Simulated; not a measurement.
# Lu2Rh4, PBEsol: a self-consistent calculation at fixed positions

Program: an electronic-structure code (development build), plane waves with its own PAW datasets. The cell is strained, with displaced atoms. It was generated, and needn't be a real material.

## Input

Lengths are in Å, energies in eV and positions fractional. Keys for the starting density, mixing and convergence are left out.

```yaml
crystal:
  lattice:
    - [-0.04214, 3.601683, 3.786182]
    - [3.736577, -0.024525, 3.768568]
    - [3.757217, 3.604708, -0.045165]
  atoms:
    - { symbol: Lu, position: [0.00452, 0.995501, 0.00943] }
    - { symbol: Lu, position: [0.252314, 0.246652, 0.244541] }
    - { symbol: Rh, position: [0.631154, 0.612478, 0.628933], spin: 1, spin_axis: [1.0, 0.0, 0.0] }
    - { symbol: Rh, position: [0.125647, 0.642084, 0.617358], spin: 1, spin_axis: [-0.5, 0.86602, 0.0] }
    - { symbol: Rh, position: [0.618278, 0.621995, 0.131596], spin: 1, spin_axis: [-0.49999, -0.86603, 0.0] }
    - { symbol: Rh, position: [0.622681, 0.124429, 0.636193], spin: 1, spin_axis: [1.0, 1.0e-05, 0.0] }
kpoints:
  mp_grid: { grid: [4, 4, 4], shift: [0.5, 0.5, 0.5] }
magnetization:
  noncollinear: true
  spin_orbit: false
scf:
  occupations: { method: methfessel_paxton, width: 0.0111 }
hamiltonian:
  pseudopotentials: { kind: paw }
  xc: pbesol
basis:
  ecutwfc: 420
```

## Result

- Free energy: -54582.1668 eV per cell, -9097.0278 eV per atom (its zero depends on the PAW datasets)
- Energy extrapolated to zero smearing: -54582.1668 eV per cell
- Valence electrons: 118
- k-points at the start of the run: 32
- Spin: spinor wavefunctions
- Total spin moment of the cell: about (0.0, 0.0, 0.0) μB

Electrons near each atom are the smooth valence density's integral over a sphere (radii in Å: Lu 1.40, Rh 1.40). The spheres may overlap, only waves up to 11 Å⁻¹ are summed, and the values aren't ionic charges. The spin moments are the program's own, under a smooth weight round each atom that overlaps its neighbours', so an atom can show some of a neighbour's spin and they needn't add up to the total.

| Atom | Electrons | Spin moment (x, y, z), μB |
|---|---|---|
| Lu 1 | 22.95 | 0.00, 0.00, 0.00 |
| Lu 2 | 22.94 | 0.00, 0.00, 0.00 |
| Rh 3 | 16.44 | 0.01, 0.00, 0.00 |
| Rh 4 | 16.43 | 0.01, 0.00, 0.00 |
| Rh 5 | 16.44 | 0.01, 0.00, 0.00 |
| Rh 6 | 16.44 | 0.01, 0.00, 0.00 |

Long-wave Fourier components of the smooth valence density, as the integral over the cell of the density times exp(-iG·r), in electrons:

| h k l | d, Å | Re | Im |
|---|---|---|---|
| 0 0 1 | 4.327 | 2.05 | -2.47 |
| 1 0 0 | 4.322 | 0.80 | -2.11 |
| 0 1 0 | 4.298 | 1.95 | -0.69 |
| 1 1 1 | 4.259 | -0.56 | 1.18 |
| 1 1 0 | 3.800 | 2.46 | -0.17 |
| 0 1 1 | 3.768 | 1.08 | -1.65 |
| 1 0 1 | 3.615 | -2.09 | -1.99 |
| 1 0 -1 | 2.698 | 32.0 | 0.09 |
| 1 2 1 | 2.653 | 31.5 | -1.20 |
| 0 1 -1 | 2.629 | 31.3 | -0.59 |
| 1 -1 0 | 2.616 | 31.3 | -3.42 |
| 2 1 1 | 2.609 | 31.2 | 0.12 |
| 1 1 2 | 2.601 | 31.0 | -1.67 |
| 1 1 -1 | 2.293 | 24.9 | -24.9 |

This state isn't known to be the ground state.
